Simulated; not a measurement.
# SbSe2Tl, PBE: a self-consistent calculation at fixed positions

Program: an electronic-structure code (development build), plane waves with its own PAW datasets. The cell is a known structure type with other elements put in, at an estimated volume. It was generated, and needn't be a real material. It carries a charge of -1 e.

## Input

Lengths are in Å, energies in eV and positions fractional. Keys for the starting density, mixing and convergence are left out.

```yaml
crystal:
  lattice:
    - [2.057848, 3.564296, 0.0]
    - [-2.057848, 3.564296, 0.0]
    - [-2.057848, 1.188095, 7.784484]
  atoms:
    - { symbol: Sb, position: [0.0, 0.0, 0.0], spin: 0.25 }
    - { symbol: Se, position: [0.264, 0.472, 0.792], spin: 0.25 }
    - { symbol: Se, position: [0.736, 0.528, 0.208], spin: 0.25 }
    - { symbol: Tl, position: [0.5, 0.0, 0.5], spin: 0.25 }
kpoints:
  mp_grid: { grid: [5, 5, 3], shift: [0.0, 0.5, 0.5] }
magnetization:
  spin_polarized: true
scf:
  occupations: { method: fermi_dirac, width: 0.0611 }
hamiltonian:
  pseudopotentials: { kind: paw }
  xc: pbe
basis:
  ecutwfc: 420
total_charge: -1.0
```

## Result

- Free energy: -28858.7329 eV per cell, -7214.6832 eV per atom (its zero depends on the PAW datasets)
- Energy extrapolated to zero smearing: -28858.7177 eV per cell
- Valence electrons: 61
- k-points at the start of the run: 38 (the crystal's symmetry wasn't imposed)
- Spin: collinear, with every site's spin moment under 0.01 μB

Electrons near each atom are the smooth valence density's integral over a sphere (radii in Å: Sb 1.40, Se 1.40, Tl 1.40). The spheres may overlap, only waves up to 11 Å⁻¹ are summed, and the values aren't ionic charges.

| Atom | Electrons |
|---|---|
| Sb 1 | 13.00 |
| Se 2 | 15.01 |
| Se 3 | 15.01 |
| Tl 4 | 11.27 |

Long-wave Fourier components of the smooth valence density, as the integral over the cell of the density times exp(-iG·r), in electrons:

| h k l | d, Å | Re | Im |
|---|---|---|---|
| 0 0 1 | 7.785 | 9.76 | 0.00 |
| 0 0 2 | 3.892 | -2.43 | 0.00 |
| 0 1 1 | 3.523 | -0.21 | 0.00 |
| 1 0 0 | 3.523 | -0.20 | 0.00 |
| 1 1 0 | 3.523 | -0.20 | 0.00 |
| 0 1 0 | 3.409 | -5.64 | 0.00 |
| 1 0 -1 | 3.409 | -5.65 | 0.00 |
| 1 1 1 | 3.409 | -5.65 | 0.00 |
| 1 1 -1 | 3.042 | 36.6 | 0.00 |
| 0 1 2 | 3.042 | 36.6 | 0.00 |
| 1 0 1 | 3.042 | 36.6 | 0.00 |
| 0 1 -1 | 2.833 | -7.02 | 0.00 |
| 1 0 -2 | 2.833 | -6.99 | 0.00 |
| 1 1 2 | 2.833 | -6.99 | 0.00 |

This state isn't known to be the ground state.
